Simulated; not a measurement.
# Th2Te2, HSE06 with spin-orbit coupling: a self-consistent calculation at fixed positions

Program: an electronic-structure code (development build), plane waves with its own PAW datasets. The cell is strained, with displaced atoms. It was generated, and needn't be a real material.

## Input

Lengths are in Å, energies in eV and positions fractional. Keys for the starting density, mixing and convergence are left out.

```yaml
crystal:
  lattice:
    - [3.837128, -0.021396, -3.837854]
    - [-0.02971, 3.753832, -0.008315]
    - [3.834228, -0.038025, 3.834953]
  atoms:
    - { symbol: Th, position: [0.983292, 0.49573, 0.463744] }
    - { symbol: Th, position: [0.521038, 0.457387, 0.01969] }
    - { symbol: Te, position: [0.972303, 0.012523, 0.002882] }
    - { symbol: Te, position: [0.467973, 0.061368, 0.489667] }
kpoints:
  mp_grid: { grid: [2, 3, 2], shift: [0, 0, 0] }
magnetization:
  noncollinear: true
  spin_orbit: true
scf:
  occupations: { method: gaussian, width: 0.2963 }
hamiltonian:
  pseudopotentials: { kind: paw_fr }
  xc: hse06
basis:
  ecutwfc: 420
```

## Result

The hybrid ran on the mesh above. Its free energy and density were then corrected to a 4×5×4 mesh, by adding the change that a PBE run showed between the two meshes.

- Free energy: -40504.9560 eV per cell, -10126.2390 eV per atom (its zero depends on the PAW datasets)
- Valence electrons: 56
- k-points at the start of the run: 8
- Spin: spinor wavefunctions, with every site's spin moment under 0.01 μB

Electrons near each atom are the smooth valence density's integral over a sphere (radii in Å: Th 1.40, Te 1.40). The spheres may overlap, only waves up to 11 Å⁻¹ are summed, and the values aren't ionic charges.

| Atom | Electrons |
|---|---|
| Th 1 | 8.55 |
| Th 2 | 8.58 |
| Te 3 | 14.34 |
| Te 4 | 14.33 |

Long-wave Fourier components of the smooth valence density, as its integral over the cell times exp(-iG·r), in electrons:

| h k l | d, Å | Re | Im |
|---|---|---|---|
| 1 0 0 | 5.427 | 0.09 | 1.63 |
| 0 0 1 | 5.423 | 0.19 | -4.06 |
| 1 0 -1 | 3.836 | 10.9 | 4.52 |
| 1 0 1 | 3.835 | 11.2 | 4.36 |
| 0 1 0 | 3.753 | 10.5 | -6.79 |
| 0 1 -1 | 3.107 | 1.19 | 1.21 |
| 1 -1 0 | 3.099 | 0.99 | -4.88 |
| 1 1 0 | 3.076 | 0.13 | 2.66 |
| 0 1 1 | 3.066 | 0.33 | 2.64 |
| 2 0 0 | 2.713 | 21.5 | 6.09 |
| 0 0 2 | 2.711 | 22.4 | 1.36 |
| 1 -1 1 | 2.704 | 20.4 | 6.56 |
| 1 1 -1 | 2.689 | 22.3 | -0.65 |
| 1 -1 -1 | 2.677 | 21.0 | 5.26 |

This state isn't known to be the ground state.
